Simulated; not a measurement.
# N, PBE: a self-consistent calculation at fixed positions

Program: an electronic-structure code (development build), plane waves with its own PAW datasets. The system is an isolated atom, molecule or cluster in a periodic box.

## Input

Lengths are in Å, energies in eV and positions fractional. Keys for the starting density, mixing and convergence are left out.

```yaml
crystal:
  lattice:
    - [7.434738, 0.0, 0.0]
    - [0.0, 7.434738, 0.0]
    - [0.0, 0.0, 7.434738]
  atoms:
    - { symbol: "N", position: [0.5, 0.5, 0.5], spin: 3.0 }
kpoints:
  mp_grid: { grid: [1, 1, 1], shift: [0.0, 0.0, 0.0] }
magnetization:
  spin_polarized: true
scf:
  occupations: { method: gaussian, width: 0.0215 }
hamiltonian:
  pseudopotentials: { kind: paw }
  xc: pbe
basis:
  ecutwfc: 420
```

## Result

- Free energy: -378.7286 eV per cell, -378.7286 eV per atom (its zero depends on the PAW datasets)
- Energy extrapolated to zero smearing: -378.7286 eV per cell
- Valence electrons: 5
- k-points at the start of the run: 1
- Spin: collinear
- Total spin moment of the cell: about 3.0 μB

Electrons near each atom are the smooth valence density's integral over a sphere (radii in Å: N 1.02). The spheres may overlap, only waves up to 11 Å⁻¹ are summed, and the values aren't ionic charges. The spin moments are the program's own, from other spheres that don't overlap.

| Atom | Electrons | Spin moment, μB |
|---|---|---|
| N 1 | 4.03 | 3.00 |

Long-wave Fourier components of the smooth valence density, as its integral over the cell times exp(-iG·r), in electrons:

| h k l | d, Å | Re | Im |
|---|---|---|---|
| 0 0 1 | 7.435 | -4.61 | 0.00 |
| 0 1 0 | 7.435 | -4.61 | 0.00 |
| 1 0 0 | 7.435 | -4.61 | 0.00 |
| 0 1 1 | 5.257 | 4.26 | 0.00 |
| 0 1 -1 | 5.257 | 4.26 | 0.00 |
| 1 0 1 | 5.257 | 4.26 | 0.00 |
| 1 0 -1 | 5.257 | 4.26 | 0.00 |
| 1 1 0 | 5.257 | 4.26 | 0.00 |
| 1 -1 0 | 5.257 | 4.26 | 0.00 |
| 1 1 1 | 4.292 | -3.95 | 0.00 |
| 1 1 -1 | 4.292 | -3.95 | 0.00 |
| 1 -1 1 | 4.292 | -3.95 | 0.00 |
| 1 -1 -1 | 4.292 | -3.95 | 0.00 |
| 0 0 2 | 3.717 | 3.67 | 0.00 |

This state isn't known to be the ground state.
